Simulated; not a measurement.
# B2O6Li2Cd2, PBE: a self-consistent calculation at fixed positions

Program: an electronic-structure code (development build), plane waves with its own PAW datasets. The cell is strained, with displaced atoms. It was generated, and needn't be a real material.

## Input

Lengths are in Å, energies in eV and positions fractional. Keys for the starting density, mixing and convergence are left out.

```yaml
crystal:
  lattice:
    - [1.939638, 3.941101, 2.565829]
    - [5.972614, -0.000556, -0.001935]
    - [-0.030595, 0.125194, -5.130506]
  atoms:
    - { symbol: B, position: [0.211464, 0.713958, 0.955036] }
    - { symbol: B, position: [0.807442, 0.240738, 0.070696] }
    - { symbol: O, position: [0.35677, 0.82976, 0.872416] }
    - { symbol: O, position: [0.639077, 0.201558, 0.165114] }
    - { symbol: O, position: [0.296028, 0.677579, 0.223557] }
    - { symbol: O, position: [0.739145, 0.326167, 0.777616] }
    - { symbol: Li, position: [0.421183, 0.345371, 0.342231] }
    - { symbol: Li, position: [0.573663, 0.671735, 0.606188] }
    - { symbol: Cd, position: [0.175422, 0.233648, 0.785649] }
    - { symbol: Cd, position: [0.892332, 0.756793, 0.2829] }
    - { symbol: O, position: [0.024944, 0.319194, 0.27064] }
    - { symbol: O, position: [0.937386, 0.708342, 0.698033] }
kpoints:
  mp_grid: { grid: [5, 4, 4], shift: [0.0, 0.5, 0.0] }
magnetization:
  spin_polarized: false
scf:
  occupations: { method: fermi_dirac }
  lower_state_search: "off"
hamiltonian:
  pseudopotentials: { kind: paw }
  xc: pbe
basis:
  ecutwfc: 420
```

## Result

- Free energy: -20640.1059 eV per cell, -1720.0088 eV per atom (its zero depends on the PAW datasets)
- Energy extrapolated to zero smearing: -20640.1059 eV per cell
- Valence electrons: 88
- k-points at the start of the run: 40
- Spin: not polarised

Electrons near each atom are the smooth valence density's integral over a sphere (radii in Å: B 1.15, O 0.95, Li 1.40, Cd 1.40). The spheres may overlap, only waves up to 11 Å⁻¹ are summed, and the values aren't ionic charges.

| Atom | Electrons |
|---|---|
| B 1 | 6.13 |
| B 2 | 5.99 |
| O 3 | 5.87 |
| O 4 | 6.02 |
| O 5 | 6.10 |
| O 6 | 5.88 |
| Li 7 | 4.48 |
| Li 8 | 4.41 |
| Cd 9 | 18.91 |
| Cd 10 | 18.88 |
| O 11 | 5.90 |
| O 12 | 5.91 |

Long-wave Fourier components of the smooth valence density, as its integral over the cell times exp(-iG·r), in electrons:

| h k l | d, Å | Re | Im |
|---|---|---|---|
| 0 1 0 | 5.383 | -4.90 | 0.07 |
| 0 0 1 | 4.368 | 6.47 | -1.76 |
| 1 0 -1 | 4.273 | -20.9 | -3.12 |
| 1 1 0 | 4.199 | -10.6 | 2.56 |
| 1 0 0 | 4.003 | 18.0 | -2.98 |
| 0 1 1 | 3.836 | 22.2 | -4.93 |
| 1 1 -1 | 3.833 | -17.4 | -0.22 |
| 0 1 -1 | 3.073 | -13.0 | -8.69 |
| 1 -1 -1 | 3.008 | -6.07 | -1.19 |
| 1 2 0 | 2.886 | -19.3 | 1.97 |
| 1 -1 0 | 2.700 | 5.61 | -4.70 |
| 0 2 0 | 2.691 | -45.4 | 0.51 |
| 1 1 1 | 2.580 | 24.8 | -8.87 |
| 1 2 -1 | 2.579 | 8.77 | 2.36 |

This state isn't known to be the ground state.
